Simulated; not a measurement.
# F6Cs2CoK, PBE +U: a self-consistent calculation at fixed positions

Program: an electronic-structure code (development build), plane waves with its own PAW datasets. The cell is a known structure type with other elements put in, at an estimated volume. It was generated, and needn't be a real material.

## Input

Lengths are in Å, energies in eV and positions fractional. Keys for the starting density, mixing and convergence are left out.

```yaml
crystal:
  lattice:
    - [0.0, 6.15092416, 0.0]
    - [6.15092416, 0.0, 0.0]
    - [3.07546157, 3.07546157, -4.5087701]
  atoms:
    - { symbol: F, position: [0.218, 0.218, 0.564] }
    - { symbol: F, position: [0.782, 0.782, 0.436] }
    - { symbol: F, position: [0.21, 0.21, 0.0] }
    - { symbol: F, position: [0.21, 0.79, 0.0] }
    - { symbol: F, position: [0.79, 0.79, 0.0] }
    - { symbol: F, position: [0.79, 0.21, 0.0] }
    - { symbol: Cs, position: [0.25, 0.75, 0.5] }
    - { symbol: Cs, position: [0.75, 0.25, 0.5] }
    - { symbol: Co, position: [0.0, 0.0, 0.0] }
    - { symbol: K, position: [0.5, 0.5, 0.0] }
kpoints:
  mp_grid: { grid: [4, 4, 4], shift: [0.0, 0.0, 0.5] }
magnetization:
  spin_polarized: true
scf:
  occupations: { method: fermi_dirac }
hamiltonian:
  pseudopotentials: { kind: paw }
  xc: pbe
  hubbard:
    projectors: atomic
    sites: [{ species: Co, l: d, u: 4.86, j: 0.66 }]
    double_counting: amf
basis:
  ecutwfc: 420
```

## Result

- Free energy: -22865.7705 eV per cell, -2286.5771 eV per atom (its zero depends on the PAW datasets)
- Energy extrapolated to zero smearing: -22865.7705 eV per cell
- Valence electrons: 86
- k-points at the start of the run: 32 (the crystal's symmetry wasn't imposed)
- Spin: collinear, with every site's spin moment under 0.01 μB

Electrons near each atom are the smooth valence density's integral over a sphere (radii in Å: F 0.96, Cs 1.40, Co 1.39, K 1.40). The spheres may overlap, only waves up to 11 Å⁻¹ are summed, and the values aren't ionic charges.

| Atom | Electrons |
|---|---|
| F 1 | 6.71 |
| F 2 | 6.71 |
| F 3 | 6.74 |
| F 4 | 6.74 |
| F 5 | 6.74 |
| F 6 | 6.74 |
| Cs 7 | 6.72 |
| Cs 8 | 6.72 |
| Co 9 | 17.79 |
| K 10 | 7.92 |

Eigenvalues of the Hubbard occupation matrices (spin up; spin down):

- Co 9 3d: 0.27 0.37 1.00 1.00 1.00; 0.27 0.37 1.00 1.00 1.00

Long-wave Fourier components of the smooth valence density, as its integral over the cell times exp(-iG·r), in electrons:

| h k l | d, Å | Re | Im |
|---|---|---|---|
| 0 1 0 | 5.081 | 16.8 | 0.00 |
| 1 0 0 | 5.081 | 16.8 | 0.00 |
| 0 1 1 | 5.081 | 16.8 | 0.00 |
| 1 0 1 | 5.081 | 16.8 | 0.00 |
| 0 0 1 | 4.509 | 24.0 | 0.00 |
| 1 -1 0 | 4.349 | 24.6 | 0.00 |
| 1 1 1 | 4.349 | 24.6 | 0.00 |
| 1 1 0 | 3.130 | 15.3 | 0.00 |
| 1 -1 1 | 3.130 | 15.2 | 0.00 |
| 1 -1 -1 | 3.130 | 15.3 | 0.00 |
| 1 1 2 | 3.130 | 15.2 | 0.00 |
| 0 2 1 | 3.075 | 15.5 | 0.00 |
| 2 0 1 | 3.075 | 15.5 | 0.00 |
| 0 1 -1 | 2.701 | 6.31 | 0.00 |

This state isn't known to be the ground state.
